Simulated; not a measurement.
# TlFOH, RPBE: a self-consistent calculation at fixed positions

Program: an electronic-structure code (development build), plane waves with its own PAW datasets. The system is an isolated atom, molecule or cluster in a periodic box.

## Input

Lengths are in Å, energies in eV and positions fractional. Keys for the starting density, mixing and convergence are left out.

```yaml
crystal:
  lattice:
    - [10.794729, 0.0, 0.0]
    - [0.0, 8.540069, 0.0]
    - [0.0, 0.0, 11.075441]
  atoms:
    - { symbol: Tl, position: [0.448890392, 0.499486584, 0.615901606], spin: 1.0 }
    - { symbol: F, position: [0.621284909, 0.486898343, 0.600973172] }
    - { symbol: O, position: [0.378715091, 0.503552606, 0.451183419] }
    - { symbol: H, position: [0.438220621, 0.513101657, 0.384098394] }
kpoints:
  mp_grid: { grid: [1, 1, 1], shift: [0.0, 0.0, 0.0] }
magnetization:
  spin_polarized: true
scf:
  occupations: { method: gaussian, width: 0.0105 }
hamiltonian:
  pseudopotentials: { kind: paw }
  xc: rpbe
basis:
  ecutwfc: 420
```

## Result

- Free energy: -12851.6526 eV per cell, -3212.9132 eV per atom (its zero depends on the PAW datasets)
- Energy extrapolated to zero smearing: -12851.6526 eV per cell
- Valence electrons: 27
- k-points at the start of the run: 1
- Spin: collinear
- Total spin moment of the cell: about 1.0 μB

Electrons near each atom are the smooth valence density's integral over a sphere (radii in Å: Tl 1.40, F 0.96, O 0.95, H 0.66). The spheres may overlap, only waves up to 11 Å⁻¹ are summed, and the values aren't ionic charges. The spin moments are the program's own, from other spheres that don't overlap.

| Atom | Electrons | Spin moment, μB |
|---|---|---|
| Tl 1 | 11.64 | 0.05 |
| F 2 | 6.73 | 0.12 |
| O 3 | 5.79 | 0.09 |
| H 4 | 1.01 | 0.00 |

Long-wave Fourier components of the smooth valence density, as its integral over the cell times exp(-iG·r), in electrons:

| h k l | d, Å | Re | Im |
|---|---|---|---|
| 0 0 1 | 11.075 | -21.1 | 9.76 |
| 1 0 0 | 10.795 | -21.5 | -3.43 |
| 0 1 0 | 8.540 | -25.4 | -0.42 |
| 1 0 1 | 7.730 | 14.7 | -5.35 |
| 1 0 -1 | 7.730 | 18.6 | 11.3 |
| 0 1 1 | 6.763 | 20.3 | -8.82 |
| 0 1 -1 | 6.763 | 19.5 | 9.44 |
| 1 1 0 | 6.697 | 20.7 | 3.42 |
| 1 -1 0 | 6.697 | 19.7 | 2.82 |
| 1 1 1 | 5.731 | -14.5 | 5.03 |
| 1 1 -1 | 5.731 | -17.7 | -11.0 |
| 1 -1 1 | 5.731 | -13.0 | 5.09 |
| 1 -1 -1 | 5.731 | -17.5 | -10.2 |
| 0 0 2 | 5.538 | 7.91 | -12.5 |

This state isn't known to be the ground state.
